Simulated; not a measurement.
# BeCLa2, PBE: a self-consistent calculation at fixed positions

Program: an electronic-structure code (development build), plane waves with its own PAW datasets. The cell is a known structure type with other elements put in, then strained and with its atoms displaced. It was generated, and needn't be a real material.

## Input

Lengths are in Å, energies in eV and positions fractional. Keys for the starting density, mixing and convergence are left out.

```yaml
crystal:
  lattice:
    - [1.779832, 3.172522, -0.035213]
    - [-1.719593, 3.137743, 0.042904]
    - [-0.165726, -2.095143, 6.561388]
  atoms:
    - { symbol: Be, position: [0.020438, 0.043154, 0.01979] }
    - { symbol: C, position: [0.520923, 0.475612, 0.512283] }
    - { symbol: La, position: [0.227865, 0.250252, 0.700827] }
    - { symbol: La, position: [0.771445, 0.780725, 0.302366] }
kpoints:
  mp_grid: { grid: [6, 6, 3], shift: [0.0, 0.5, 0.0] }
magnetization:
  spin_polarized: false
scf:
  occupations: { method: fermi_dirac }
  lower_state_search: "off"
hamiltonian:
  pseudopotentials: { kind: paw }
  xc: pbe
basis:
  ecutwfc: 420
```

## Result

- Free energy: -12840.9901 eV per cell, -3210.2475 eV per atom (its zero depends on the PAW datasets)
- Energy extrapolated to zero smearing: -12840.9296 eV per cell
- Valence electrons: 28
- k-points at the start of the run: 54
- Spin: not polarised

Electrons near each atom are the smooth valence density's integral over a sphere (radii in Å: Be 1.31, C 1.06, La 1.40). The spheres may overlap, only waves up to 11 Å⁻¹ are summed, and the values aren't ionic charges.

| Atom | Electrons |
|---|---|
| Be 1 | 1.68 |
| C 2 | 3.88 |
| La 3 | 8.60 |
| La 4 | 8.58 |

Long-wave Fourier components of the smooth valence density, as its integral over the cell times exp(-iG·r), in electrons:

| h k l | d, Å | Re | Im |
|---|---|---|---|
| 0 0 1 | 6.559 | -7.57 | 0.13 |
| 0 0 2 | 3.280 | -4.12 | -0.47 |
| 1 1 -1 | 3.113 | -1.29 | -0.46 |
| 1 0 0 | 3.029 | -0.85 | 0.24 |
| 0 1 0 | 3.016 | -1.19 | -0.63 |
| 1 1 0 | 3.007 | -4.89 | 0.58 |
| 1 0 -1 | 2.975 | -4.88 | -0.22 |
| 0 1 -1 | 2.866 | -4.51 | 1.15 |
| 1 1 -2 | 2.652 | 8.23 | -0.04 |
| 0 1 1 | 2.629 | 8.07 | -0.57 |
| 1 0 1 | 2.570 | 7.58 | -0.61 |
| 1 0 -2 | 2.473 | 0.94 | 0.06 |
| 1 1 1 | 2.465 | 1.11 | -0.31 |
| 0 1 -2 | 2.357 | 0.97 | -0.70 |

This state isn't known to be the ground state.
